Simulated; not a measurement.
# FeCo, PBE: a self-consistent calculation at fixed positions

Program: an electronic-structure code (development build), plane waves with its own PAW datasets. The cell is a known structure type with other elements put in, at an estimated volume, with no exact symmetry. It was generated, and needn't be a real material.

## Input

Lengths are in Å, energies in eV and positions fractional. Keys for the starting density, mixing and convergence are left out.

```yaml
crystal:
  lattice:
    - [2.39224149, -0.22451084, 0.03516174]
    - [-1.19433239, 2.25648272, -0.03979612]
    - [0.03507831, -0.0301982, 4.1079454]
  atoms:
    - { symbol: Fe, position: [0.329765733, 0.646538067, 0.229240992], spin: 3.98, spin_axis: [0.0, 0.0, 1.0] }
    - { symbol: Co, position: [0.678795088, 0.315336321, 0.735732007], spin: 2.98, spin_axis: [0.86603, 0.0, -0.5] }
kpoints:
  mp_grid: { grid: [9, 8, 5], shift: [0.0, 0.0, 0.0] }
magnetization:
  noncollinear: true
  spin_orbit: false
scf:
  occupations: { method: fermi_dirac }
hamiltonian:
  pseudopotentials: { kind: paw }
  xc: pbe
basis:
  ecutwfc: 420
```

## Result

The moments were held by a constraint that the input above leaves out: spin_locking {"lock_directions": true}.

- Free energy: -9606.2729 eV per cell, -4803.1365 eV per atom (its zero depends on the PAW datasets)
- Energy extrapolated to zero smearing: -9606.2127 eV per cell
- Valence electrons: 33
- k-points at the start of the run: 181
- Spin: spinor wavefunctions
- Total spin moment of the cell: about (0.8, 0.0, 1.0) μB

Electrons near each atom are the smooth valence density's integral over a sphere (radii in Å: Fe 1.40, Co 1.39). The spheres may overlap, only waves up to 11 Å⁻¹ are summed, and the values aren't ionic charges. The spin moments are the program's own, under a smooth weight round each atom that overlaps its neighbours', so an atom can show some of a neighbour's spin and they needn't add up to the total.

| Atom | Electrons | Spin moment (x, y, z), μB |
|---|---|---|
| Fe 1 | 16.24 | 0.00, 0.00, 1.44 |
| Co 2 | 17.19 | 0.81, 0.00, -0.46 |

Long-wave Fourier components of the smooth valence density, as its integral over the cell times exp(-iG·r), in electrons:

| h k l | d, Å | Re | Im |
|---|---|---|---|
| 0 0 1 | 4.106 | 0.44 | 1.16 |
| 1 -1 0 | 2.174 | -10.4 | 0.52 |
| 0 1 0 | 2.135 | -9.38 | -2.16 |
| 0 0 2 | 2.053 | -17.9 | -3.95 |
| 1 0 0 | 2.009 | -8.14 | 1.28 |
| 1 -1 1 | 1.944 | 14.4 | -1.18 |
| 0 1 -1 | 1.906 | -14.9 | 0.43 |
| 1 -1 -1 | 1.899 | -13.9 | 4.28 |
| 0 1 1 | 1.882 | 14.1 | 2.67 |
| 1 0 1 | 1.813 | -14.5 | -1.73 |
| 1 0 -1 | 1.797 | 14.1 | -1.37 |
| 1 -1 2 | 1.514 | 7.41 | 1.48 |
| 0 1 -2 | 1.492 | 6.12 | 0.39 |
| 1 -1 -2 | 1.472 | 6.28 | -1.36 |
